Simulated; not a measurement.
# Hf2Br8, PBE: a self-consistent calculation at fixed positions

Program: an electronic-structure code (development build), plane waves with its own PAW datasets. The cell is a known structure type with other elements put in, at an estimated volume. It was generated, and needn't be a real material.

## Input

Lengths are in Å, energies in eV and positions fractional. Keys for the starting density, mixing and convergence are left out.

```yaml
crystal:
  lattice:
    - [6.57667, 0.0, 0.0]
    - [0.0, 7.668104, 0.0]
    - [-2.103495, 0.0, 6.091709]
  atoms:
    - { symbol: Hf, position: [0.5, 0.33737, 0.25] }
    - { symbol: Hf, position: [0.5, 0.66263, 0.75] }
    - { symbol: Br, position: [0.2742, 0.6063, 0.0029] }
    - { symbol: Br, position: [0.7258, 0.6063, 0.4971] }
    - { symbol: Br, position: [0.7258, 0.3937, 0.9971] }
    - { symbol: Br, position: [0.2742, 0.3937, 0.5029] }
    - { symbol: Br, position: [0.2443, 0.1375, 0.0233] }
    - { symbol: Br, position: [0.7557, 0.1375, 0.4767] }
    - { symbol: Br, position: [0.7557, 0.8625, 0.9767] }
    - { symbol: Br, position: [0.2443, 0.8625, 0.5233] }
kpoints:
  mp_grid: { grid: [3, 3, 3], shift: [0.0, 0.0, 0.5] }
magnetization:
  spin_polarized: false
scf:
  occupations: { method: fermi_dirac, width: 0.0238 }
  lower_state_search: "off"
hamiltonian:
  pseudopotentials: { kind: paw }
  xc: pbe
basis:
  ecutwfc: 420
```

## Result

- Free energy: -53721.5648 eV per cell, -5372.1565 eV per atom (its zero depends on the PAW datasets)
- Energy extrapolated to zero smearing: -53721.5648 eV per cell
- Valence electrons: 108
- k-points at the start of the run: 10
- Spin: not polarised

Electrons near each atom are the smooth valence density's integral over a sphere (radii in Å: Hf 1.40, Br 1.40). The spheres may overlap, only waves up to 11 Å⁻¹ are summed, and the values aren't ionic charges.

| Atom | Electrons |
|---|---|
| Hf 1 | 24.12 |
| Hf 2 | 24.12 |
| Br 3 | 6.18 |
| Br 4 | 6.18 |
| Br 5 | 6.18 |
| Br 6 | 6.18 |
| Br 7 | 6.18 |
| Br 8 | 6.18 |
| Br 9 | 6.18 |
| Br 10 | 6.18 |

Long-wave Fourier components of the smooth valence density, as the integral over the cell of the density times exp(-iG·r), in electrons:

| h k l | d, Å | Re | Im |
|---|---|---|---|
| 0 1 0 | 7.668 | -28.2 | 0.00 |
| 1 0 0 | 6.216 | -48.9 | 0.00 |
| 1 1 0 | 4.829 | 25.2 | 0.00 |
| 1 -1 0 | 4.829 | 25.2 | 0.00 |
| 0 1 1 | 4.770 | -38.6 | 0.00 |
| 0 1 -1 | 4.770 | 38.6 | 0.00 |
| 1 1 -1 | 4.361 | -38.2 | 0.00 |
| 1 -1 -1 | 4.361 | 38.2 | 0.00 |
| 0 2 0 | 3.834 | -17.0 | 0.00 |
| 1 1 1 | 3.389 | 29.5 | 0.00 |
| 1 -1 1 | 3.389 | -29.5 | 0.00 |
| 1 2 0 | 3.263 | 16.0 | 0.00 |
| 1 -2 0 | 3.263 | 16.0 | 0.00 |
| 0 2 1 | 3.245 | 30.1 | 0.00 |

This state isn't known to be the ground state.
